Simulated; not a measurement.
# Mn2C2O6, a composed functional +U: a self-consistent calculation at fixed positions

Program: an electronic-structure code (development build), plane waves with its own PAW datasets. The cell matches entry 1548822 of the Crystallography Open Database, at 1.043 times its volume per atom.

## Input

Lengths are in Å, energies in eV and positions fractional. Keys for the starting density, mixing and convergence are left out.

```yaml
crystal:
  lattice:
    - [2.41988453, 1.39712462, 5.28693818]
    - [-2.41988453, 1.39712462, 5.28693818]
    - [0.0, -2.7942391, 5.28693818]
  atoms:
    - { symbol: Mn, position: [0.0, 0.0, 0.0], spin: 4.5 }
    - { symbol: Mn, position: [0.5, 0.5, 0.5], spin: -4.5 }
    - { symbol: C, position: [0.25, 0.25, 0.25] }
    - { symbol: C, position: [0.75, 0.75, 0.75] }
    - { symbol: O, position: [0.5195, 0.9805, 0.25] }
    - { symbol: O, position: [0.25, 0.5195, 0.9805] }
    - { symbol: O, position: [0.9805, 0.25, 0.5195] }
    - { symbol: O, position: [0.4805, 0.0195, 0.75] }
    - { symbol: O, position: [0.75, 0.4805, 0.0195] }
    - { symbol: O, position: [0.0195, 0.75, 0.4805] }
kpoints:
  mp_grid: { grid: [5, 5, 5], shift: [0.5, 0.5, 0.5] }
magnetization:
  spin_polarized: true
scf:
  occupations: { method: fermi_dirac, width: 0.1432 }
hamiltonian:
  pseudopotentials: { kind: paw }
  xc: { exchange: r2scan, correlation: pbe }
  hubbard: { projectors: atomic, sites: [{ species: Mn, l: d, u_eff: 3.6 }] }
basis:
  ecutwfc: 500
```

## Result

- Free energy: -11722.8953 eV per cell, -1172.2895 eV per atom (its zero depends on the PAW datasets)
- Energy extrapolated to zero smearing: -11722.8953 eV per cell
- Valence electrons: 74
- k-points at the start of the run: 23
- Spin: collinear
- Total spin moment of the cell: about 0.0 μB

Electrons near each atom are the smooth valence density's integral over a sphere (radii in Å: Mn 1.40, C 1.06, O 0.95). The spheres may overlap, only waves up to 11 Å⁻¹ are summed, and the values aren't ionic charges. The spin moments are the program's own, from other spheres that don't overlap.

| Atom | Electrons | Spin moment, μB |
|---|---|---|
| Mn 1 | 13.86 | 4.38 |
| Mn 2 | 13.86 | -4.38 |
| C 3 | 5.72 | 0.00 |
| C 4 | 5.72 | 0.00 |
| O 5 | 5.99 | 0.00 |
| O 6 | 5.99 | 0.00 |
| O 7 | 5.99 | 0.00 |
| O 8 | 5.99 | 0.00 |
| O 9 | 5.99 | 0.00 |
| O 10 | 5.99 | 0.00 |

Long-wave Fourier components of the smooth valence density, as its integral over the cell times exp(-iG·r), in electrons:

| h k l | d, Å | Re | Im |
|---|---|---|---|
| 1 0 1 | 3.706 | 10.4 | 0.00 |
| 0 1 1 | 3.706 | 10.4 | 0.00 |
| 1 1 0 | 3.706 | 10.4 | 0.00 |
| 1 1 2 | 2.881 | 30.4 | 0.00 |
| 2 1 1 | 2.881 | 30.4 | 0.00 |
| 1 2 1 | 2.881 | 30.4 | 0.00 |
| 2 2 2 | 2.643 | -9.06 | 0.00 |
| 1 -1 0 | 2.420 | 11.6 | 0.00 |
| 0 1 -1 | 2.420 | 11.6 | 0.00 |
| 1 0 -1 | 2.420 | 11.6 | 0.00 |
| 0 1 2 | 2.200 | -15.4 | 0.00 |
| 1 0 2 | 2.200 | 15.4 | 0.00 |
| 2 0 1 | 2.200 | -15.4 | 0.00 |
| 0 2 1 | 2.200 | 15.4 | 0.00 |

This state isn't known to be the ground state.
